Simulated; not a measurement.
# RbF3Cr, r2SCAN: a self-consistent calculation at fixed positions

Program: an electronic-structure code (development build), plane waves with its own PAW datasets. The cell is a known structure type with other elements put in, then strained and with its atoms displaced. It was generated, and needn't be a real material.

## Input

Lengths are in Å, energies in eV and positions fractional. Keys for the starting density, mixing and convergence are left out.

```yaml
crystal:
  lattice:
    - [4.238665, -0.002692, 0.002395]
    - [-0.002692, 4.2616, -0.001221]
    - [0.002395, -0.001221, 4.245396]
  atoms:
    - { symbol: Rb, position: [0.03414, 0.998058, 0.039233] }
    - { symbol: F, position: [0.500726, 0.482495, 0.030872] }
    - { symbol: F, position: [0.010379, 0.527378, 0.516144] }
    - { symbol: F, position: [0.50861, 0.998553, 0.504486] }
    - { symbol: Cr, position: [0.506565, 0.522974, 0.508374] }
kpoints:
  mp_grid: { grid: [4, 4, 4], shift: [0.0, 0.5, 0.5] }
magnetization:
  spin_polarized: false
scf:
  occupations: { method: fermi_dirac }
  lower_state_search: "off"
hamiltonian:
  pseudopotentials: { kind: paw }
  xc: r2scan
basis:
  ecutwfc: 500
```

## Result

- Free energy: -9092.5983 eV per cell, -1818.5197 eV per atom (its zero depends on the PAW datasets)
- Energy extrapolated to zero smearing: -9092.4661 eV per cell
- Valence electrons: 44
- k-points at the start of the run: 32
- Spin: not polarised

Electrons near each atom are the smooth valence density's integral over a sphere (radii in Å: Rb 1.40, F 0.96, Cr 1.40). The spheres may overlap, only waves up to 11 Å⁻¹ are summed, and the values aren't ionic charges.

| Atom | Electrons |
|---|---|
| Rb 1 | 7.47 |
| F 2 | 6.73 |
| F 3 | 6.72 |
| F 4 | 6.73 |
| Cr 5 | 13.16 |

Long-wave Fourier components of the smooth valence density, as its integral over the cell times exp(-iG·r), in electrons:

| h k l | d, Å | Re | Im |
|---|---|---|---|
| 0 1 0 | 4.262 | -11.2 | 2.12 |
| 0 0 1 | 4.245 | -11.7 | -1.26 |
| 1 0 0 | 4.239 | -11.6 | -0.84 |
| 0 1 -1 | 3.009 | 8.06 | -2.07 |
| 1 -1 0 | 3.007 | 7.85 | -0.84 |
| 0 1 1 | 3.007 | 7.52 | -3.73 |
| 1 1 0 | 3.003 | 7.88 | -0.44 |
| 1 0 1 | 3.001 | 7.67 | -1.17 |
| 1 0 -1 | 2.998 | 8.08 | -1.15 |
| 1 -1 1 | 2.455 | 8.87 | -3.71 |
| 1 -1 -1 | 2.453 | 9.40 | 0.01 |
| 1 1 1 | 2.452 | 9.05 | -1.78 |
| 1 1 -1 | 2.451 | 9.23 | 1.93 |
| 0 2 0 | 2.131 | 21.5 | -2.41 |

This state isn't known to be the ground state.
